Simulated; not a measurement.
# Ni4Zr2, ωPBEh: a self-consistent calculation at fixed positions

Program: an electronic-structure code (development build), plane waves with its own PAW datasets. The cell matches entry 1539004 of the Crystallography Open Database, at 0.985 times its volume per atom.

## Input

Lengths are in Å, energies in eV and positions fractional. Keys for the starting density, mixing and convergence are left out.

```yaml
crystal:
  lattice:
    - [0.0, 3.44544313, 3.44544313]
    - [3.44544313, 0.0, 3.44544313]
    - [3.44544313, 3.44544313, 0.0]
  atoms:
    - { symbol: Ni, position: [0.625, 0.625, 0.625], spin: 2.0 }
    - { symbol: Ni, position: [0.125, 0.625, 0.625], spin: 2.0 }
    - { symbol: Ni, position: [0.625, 0.625, 0.125], spin: 2.0 }
    - { symbol: Ni, position: [0.625, 0.125, 0.625], spin: 2.0 }
    - { symbol: Zr, position: [0.0, 0.0, 0.0], spin: 0.0 }
    - { symbol: Zr, position: [0.25, 0.25, 0.25], spin: 0.0 }
kpoints:
  mp_grid: { grid: [5, 5, 5], shift: [0, 0, 0] }
magnetization:
  spin_polarized: true
scf:
  occupations: { method: gaussian, width: 0.0278 }
hamiltonian:
  pseudopotentials: { kind: paw }
  xc: wpbeh
basis:
  ecutwfc: 420
```

## Result

- Free energy: -31724.1524 eV per cell, -5287.3587 eV per atom (its zero depends on the PAW datasets)
- Energy extrapolated to zero smearing: -31724.1520 eV per cell
- Valence electrons: 96
- k-points at the start of the run: 10
- Spin: collinear
- Total spin moment of the cell: about 0.5 μB

Electrons near each atom are the smooth valence density's integral over a sphere (radii in Å: Ni 1.38, Zr 1.40). The spheres may overlap, only waves up to 11 Å⁻¹ are summed, and the values aren't ionic charges. The spin moments are the program's own, from other spheres that don't overlap.

| Atom | Electrons | Spin moment, μB |
|---|---|---|
| Ni 1 | 18.13 | 0.42 |
| Ni 2 | 18.13 | 0.42 |
| Ni 3 | 18.13 | 0.42 |
| Ni 4 | 18.13 | 0.42 |
| Zr 5 | 10.01 | -0.22 |
| Zr 6 | 10.01 | -0.22 |

Long-wave Fourier components of the smooth valence density, as its integral over the cell times exp(-iG·r), in electrons:

| h k l | d, Å | Re | Im |
|---|---|---|---|
| 0 0 1 | 3.978 | -13.9 | 13.9 |
| 0 1 0 | 3.978 | -13.9 | 13.9 |
| 1 0 0 | 3.978 | -13.9 | 13.9 |
| 1 1 1 | 3.978 | -13.9 | -13.9 |
| 0 1 -1 | 2.436 | 8.76 | 0.00 |
| 1 0 -1 | 2.436 | 8.76 | 0.00 |
| 1 1 2 | 2.436 | 8.76 | 0.00 |
| 1 -1 0 | 2.436 | 8.76 | 0.00 |
| 1 2 1 | 2.436 | 8.76 | 0.00 |
| 2 1 1 | 2.436 | 8.76 | 0.00 |
| 0 1 2 | 2.078 | 18.7 | 18.7 |
| 0 2 1 | 2.078 | 18.7 | 18.7 |
| 1 0 2 | 2.078 | 18.7 | 18.7 |
| 1 1 -1 | 2.078 | 18.7 | -18.7 |

This state isn't known to be the ground state.
